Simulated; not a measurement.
# H2Cl4O8, r2SCAN: a self-consistent calculation at fixed positions

Program: an electronic-structure code (development build), plane waves with its own PAW datasets. The cell is a known structure type with other elements put in, at an estimated volume, with no exact symmetry. It was generated, and needn't be a real material.

## Input

Lengths are in Å, energies in eV and positions fractional. Keys for the starting density, mixing and convergence are left out.

```yaml
crystal:
  lattice:
    - [5.49098104, -0.00323615, 0.0218599]
    - [2.74894059, -5.83525589, -0.01498259]
    - [-0.02185593, -0.02429893, -5.44449363]
  atoms:
    - { symbol: H, position: [0.242673, 0.492286, 0.742408] }
    - { symbol: H, position: [0.763532, 0.482426, 0.256026] }
    - { symbol: Cl, position: [0.587491, 0.850699, 0.732022] }
    - { symbol: Cl, position: [0.90711, 0.153913, 0.745422] }
    - { symbol: Cl, position: [0.437173, 0.142666, 0.257884] }
    - { symbol: Cl, position: [0.079519, 0.836661, 0.242352] }
    - { symbol: O, position: [0.469893, 0.702664, 0.882158] }
    - { symbol: O, position: [0.008551, 0.303317, 0.882721] }
    - { symbol: O, position: [0.712775, 0.281973, 0.592845] }
    - { symbol: O, position: [0.785861, 0.702494, 0.600809] }
    - { symbol: O, position: [0.512499, 0.290226, 0.087737] }
    - { symbol: O, position: [0.976578, 0.697132, 0.092514] }
    - { symbol: O, position: [0.311342, 0.710188, 0.405994] }
    - { symbol: O, position: [0.192983, 0.282056, 0.391893] }
kpoints:
  mp_grid: { grid: [4, 3, 4], shift: [0.5, 0.5, 0.5] }
magnetization:
  spin_polarized: false
scf:
  occupations: { method: fermi_dirac, width: 0.0104 }
  lower_state_search: "off"
hamiltonian:
  pseudopotentials: { kind: paw }
  xc: r2scan
basis:
  ecutwfc: 500
```

## Result

- Free energy: -8882.9541 eV per cell, -634.4967 eV per atom (its zero depends on the PAW datasets)
- Energy extrapolated to zero smearing: -8882.9514 eV per cell
- Valence electrons: 78
- k-points at the start of the run: 24
- Spin: not polarised

Electrons near each atom are the smooth valence density's integral over a sphere (radii in Å: H 0.66, Cl 1.28, O 0.95). The spheres may overlap, only waves up to 11 Å⁻¹ are summed, and the values aren't ionic charges.

| Atom | Electrons |
|---|---|
| H 1 | 0.34 |
| H 2 | 0.34 |
| Cl 3 | 8.44 |
| Cl 4 | 8.75 |
| Cl 5 | 8.00 |
| Cl 6 | 7.99 |
| O 7 | 5.67 |
| O 8 | 5.79 |
| O 9 | 6.17 |
| O 10 | 6.17 |
| O 11 | 5.79 |
| O 12 | 5.80 |
| O 13 | 5.84 |
| O 14 | 5.87 |

Long-wave Fourier components of the smooth valence density, as its integral over the cell times exp(-iG·r), in electrons:

| h k l | d, Å | Re | Im |
|---|---|---|---|
| 0 1 0 | 5.833 | -0.79 | -0.04 |
| 0 0 1 | 5.444 | -1.19 | 1.19 |
| 1 1 0 | 4.971 | -0.34 | -0.50 |
| 1 0 0 | 4.966 | -0.41 | 1.35 |
| 0 1 1 | 3.998 | -1.39 | -0.66 |
| 0 1 -1 | 3.963 | -1.06 | 0.56 |
| 1 0 -1 | 3.689 | 16.8 | -0.73 |
| 1 1 -1 | 3.677 | -15.7 | 1.62 |
| 1 1 1 | 3.664 | 15.8 | 3.31 |
| 1 0 1 | 3.649 | -15.0 | -0.70 |
| 1 2 0 | 3.175 | 0.49 | 0.92 |
| 1 -1 0 | 3.172 | -1.92 | 0.98 |
| 0 2 0 | 2.917 | -32.2 | -1.45 |
| 1 -1 -1 | 2.755 | 16.5 | -1.69 |

This state isn't known to be the ground state.
